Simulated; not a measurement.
# Hg2Cl2, a composed functional: a self-consistent calculation at fixed positions

Program: an electronic-structure code (development build), plane waves with its own PAW datasets. The cell is strained, with displaced atoms. It was generated, and needn't be a real material.

## Input

Lengths are in Å, energies in eV and positions fractional. Keys for the starting density, mixing and convergence are left out.

```yaml
crystal:
  lattice:
    - [-0.040426, 4.562391, 0.095368]
    - [4.6117, -0.040426, -0.03189]
    - [2.324483, 2.144813, -5.569205]
  atoms:
    - { symbol: Hg, position: [0.184517, 0.177858, 0.743395] }
    - { symbol: Hg, position: [0.921778, 0.818071, 0.246242] }
    - { symbol: Cl, position: [0.378915, 0.274531, 0.302835] }
    - { symbol: Cl, position: [0.60363, 0.620994, 0.737495] }
kpoints:
  mp_grid: { grid: [4, 4, 3], shift: [0.5, 0.0, 0.0] }
magnetization:
  spin_polarized: false
scf:
  occupations: { method: fermi_dirac }
  lower_state_search: "off"
hamiltonian:
  pseudopotentials: { kind: paw }
  xc: { exchange: r2scan, correlation: pbe }
basis:
  ecutwfc: 500
```

## Result

- Free energy: -29821.2998 eV per cell, -7455.3250 eV per atom (its zero depends on the PAW datasets)
- Energy extrapolated to zero smearing: -29821.2997 eV per cell
- Valence electrons: 54
- k-points at the start of the run: 24
- Spin: not polarised

Electrons near each atom are the smooth valence density's integral over a sphere (radii in Å: Hg 1.40, Cl 1.28). The spheres may overlap, only waves up to 11 Å⁻¹ are summed, and the values aren't ionic charges.

| Atom | Electrons |
|---|---|
| Hg 1 | 18.39 |
| Hg 2 | 18.37 |
| Cl 3 | 6.18 |
| Cl 4 | 6.16 |

Long-wave Fourier components of the smooth valence density, as the integral over the cell of the density times exp(-iG·r), in electrons:

| h k l | d, Å | Re | Im |
|---|---|---|---|
| 0 0 1 | 5.597 | -2.52 | 0.26 |
| 1 0 0 | 4.285 | 12.3 | -7.32 |
| 0 1 1 | 4.283 | 20.4 | -0.28 |
| 0 1 0 | 4.244 | 8.92 | -1.27 |
| 1 0 1 | 4.162 | 16.7 | -6.33 |
| 1 -1 0 | 3.270 | 31.0 | -10.6 |
| 1 1 1 | 3.214 | 31.0 | -5.01 |
| 1 0 -1 | 2.948 | -11.5 | 7.54 |
| 0 1 2 | 2.920 | -5.33 | -0.44 |
| 0 1 -1 | 2.882 | -16.2 | 3.27 |
| 1 -1 -1 | 2.873 | 7.70 | -2.79 |
| 1 0 2 | 2.830 | -9.75 | 3.11 |
| 1 1 0 | 2.812 | -9.62 | 2.22 |
| 0 0 2 | 2.799 | -29.1 | -0.10 |

This state isn't known to be the ground state.
